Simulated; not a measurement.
# CrLi2O2, PBE0: a self-consistent calculation at fixed positions

Program: an electronic-structure code (development build), plane waves with its own PAW datasets. The cell is a known structure type with other elements put in, at an estimated volume. It was generated, and needn't be a real material.

## Input

Lengths are in Å, energies in eV and positions fractional. Keys for the starting density, mixing and convergence are left out.

```yaml
crystal:
  lattice:
    - [0.0, 2.954435, 0.0]
    - [3.714147, 0.0, 0.0]
    - [1.857073, 1.477217, -4.644669]
  atoms:
    - { symbol: Cr, position: [0.0, 0.0, 0.0], spin: 3.0 }
    - { symbol: Li, position: [0.265, 0.265, 0.47] }
    - { symbol: Li, position: [0.735, 0.735, 0.53] }
    - { symbol: O, position: [0.643, 0.143, 0.714] }
    - { symbol: O, position: [0.357, 0.857, 0.286] }
kpoints:
  mp_grid: { grid: [4, 3, 2], shift: [0, 0, 0] }
magnetization:
  spin_polarized: true
scf:
  occupations: { method: gaussian, width: 0.0299 }
hamiltonian:
  pseudopotentials: { kind: paw }
  xc: pbe0
basis:
  ecutwfc: 420
```

## Result

The hybrid ran on the mesh above. Its free energy and density were then corrected to a 6×5×4 mesh, by adding the change that a PBE run showed between the two meshes.

- Free energy: -4925.6026 eV per cell, -985.1205 eV per atom (its zero depends on the PAW datasets)
- Valence electrons: 32
- k-points at the start of the run: 14
- Spin: collinear
- Total spin moment of the cell: about 4.0 μB

Electrons near each atom are the smooth valence density's integral over a sphere (radii in Å: Cr 1.40, Li 1.40, O 0.95). The spheres may overlap, only waves up to 11 Å⁻¹ are summed, and the values aren't ionic charges. The spin moments are the program's own, from other spheres that don't overlap.

| Atom | Electrons | Spin moment, μB |
|---|---|---|
| Cr 1 | 13.75 | 2.94 |
| Li 2 | 4.05 | 0.00 |
| Li 3 | 4.05 | 0.00 |
| O 4 | 5.81 | 0.03 |
| O 5 | 5.81 | 0.03 |

Long-wave Fourier components of the smooth valence density, as its integral over the cell times exp(-iG·r), in electrons:

| h k l | d, Å | Re | Im |
|---|---|---|---|
| 0 0 1 | 4.645 | 4.43 | 0.00 |
| 0 1 0 | 3.449 | 16.0 | 0.00 |
| 0 1 1 | 3.449 | 16.0 | 0.00 |
| 1 0 0 | 2.816 | 3.17 | 0.00 |
| 1 0 1 | 2.816 | 3.17 | 0.00 |
| 0 1 2 | 2.378 | 1.99 | 0.00 |
| 0 1 -1 | 2.378 | 1.99 | 0.00 |
| 0 0 2 | 2.322 | 4.28 | 0.00 |
| 1 1 1 | 2.312 | 3.73 | 0.00 |
| 1 -1 0 | 2.312 | 3.73 | 0.00 |
| 1 0 2 | 2.138 | 14.1 | 0.00 |
| 1 0 -1 | 2.138 | 14.1 | 0.00 |
| 1 1 0 | 2.070 | 5.41 | 0.00 |
| 1 1 2 | 2.070 | 5.41 | 0.00 |

This state isn't known to be the ground state. A hybrid can settle in a wrong state on a partly filled d or f shell, so these values are doubtful.
